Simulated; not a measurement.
# Li2As2S4, a composed functional: a self-consistent calculation at fixed positions

Program: an electronic-structure code (development build), plane waves with its own PAW datasets. The cell is a known structure type with other elements put in, then strained and with its atoms displaced. It was generated, and needn't be a real material.

## Input

Lengths are in Å, energies in eV and positions fractional. Keys for the starting density, mixing and convergence are left out.

```yaml
crystal:
  lattice:
    - [5.15917, -0.03585, -0.038133]
    - [-0.173245, 5.282156, 0.026641]
    - [-0.111828, -0.226571, 5.213219]
  atoms:
    - { symbol: Li, position: [0.290574, 0.739042, 0.063329] }
    - { symbol: Li, position: [0.693995, 0.284058, 0.934505] }
    - { symbol: As, position: [0.185366, 0.285116, 0.443329] }
    - { symbol: As, position: [0.777023, 0.750423, 0.544588] }
    - { symbol: S, position: [0.256414, 0.726281, 0.476126] }
    - { symbol: S, position: [0.737163, 0.260618, 0.455786] }
    - { symbol: S, position: [0.273004, 0.273728, 0.051581] }
    - { symbol: S, position: [0.750657, 0.719858, 0.921979] }
kpoints:
  mp_grid: { grid: [3, 2, 2], shift: [0, 0, 0] }
magnetization:
  spin_polarized: false
scf:
  occupations: { method: fermi_dirac }
hamiltonian:
  pseudopotentials: { kind: paw }
  xc:
    exchange: hjs_pbesol
    correlation: pbesol
    exx: { coeff: 0.296, omega: 0.154 }
basis:
  ecutwfc: 420
```

## Result

The hybrid ran on the mesh above. Its free energy and density were then corrected to a 4×4×4 mesh, by adding the change that a PBEsol run showed between the two meshes.

- Free energy: -13635.0303 eV per cell, -1704.3788 eV per atom (its zero depends on the PAW datasets)
- Valence electrons: 60
- k-points at the start of the run: 8
- Spin: not polarised

Electrons near each atom are the smooth valence density's integral over a sphere (radii in Å: Li 1.40, As 1.40, S 1.32). The spheres may overlap, only waves up to 11 Å⁻¹ are summed, and the values aren't ionic charges.

| Atom | Electrons |
|---|---|
| Li 1 | 2.96 |
| Li 2 | 2.93 |
| As 3 | 14.24 |
| As 4 | 14.17 |
| S 5 | 5.41 |
| S 6 | 5.36 |
| S 7 | 5.53 |
| S 8 | 5.63 |

Long-wave Fourier components of the smooth valence density, as the integral over the cell of the density times exp(-iG·r), in electrons:

| h k l | d, Å | Re | Im |
|---|---|---|---|
| 0 1 0 | 5.277 | -6.00 | 0.21 |
| 0 0 1 | 5.213 | -20.1 | -2.13 |
| 1 0 0 | 5.153 | 4.52 | 0.71 |
| 0 1 -1 | 3.783 | 9.93 | -1.53 |
| 1 -1 0 | 3.764 | 16.6 | 3.74 |
| 1 0 -1 | 3.721 | 3.41 | -0.34 |
| 0 1 1 | 3.639 | -6.98 | -0.08 |
| 1 1 0 | 3.614 | -17.6 | 0.53 |
| 1 0 1 | 3.611 | -17.4 | -1.92 |
| 1 -1 1 | 3.060 | -6.71 | -3.33 |
| 1 -1 -1 | 3.044 | -13.4 | -6.36 |
| 1 1 -1 | 3.038 | 12.8 | 0.88 |
| 1 1 1 | 2.906 | 11.6 | -0.77 |
| 0 2 0 | 2.639 | -28.5 | 3.90 |

This state isn't known to be the ground state.
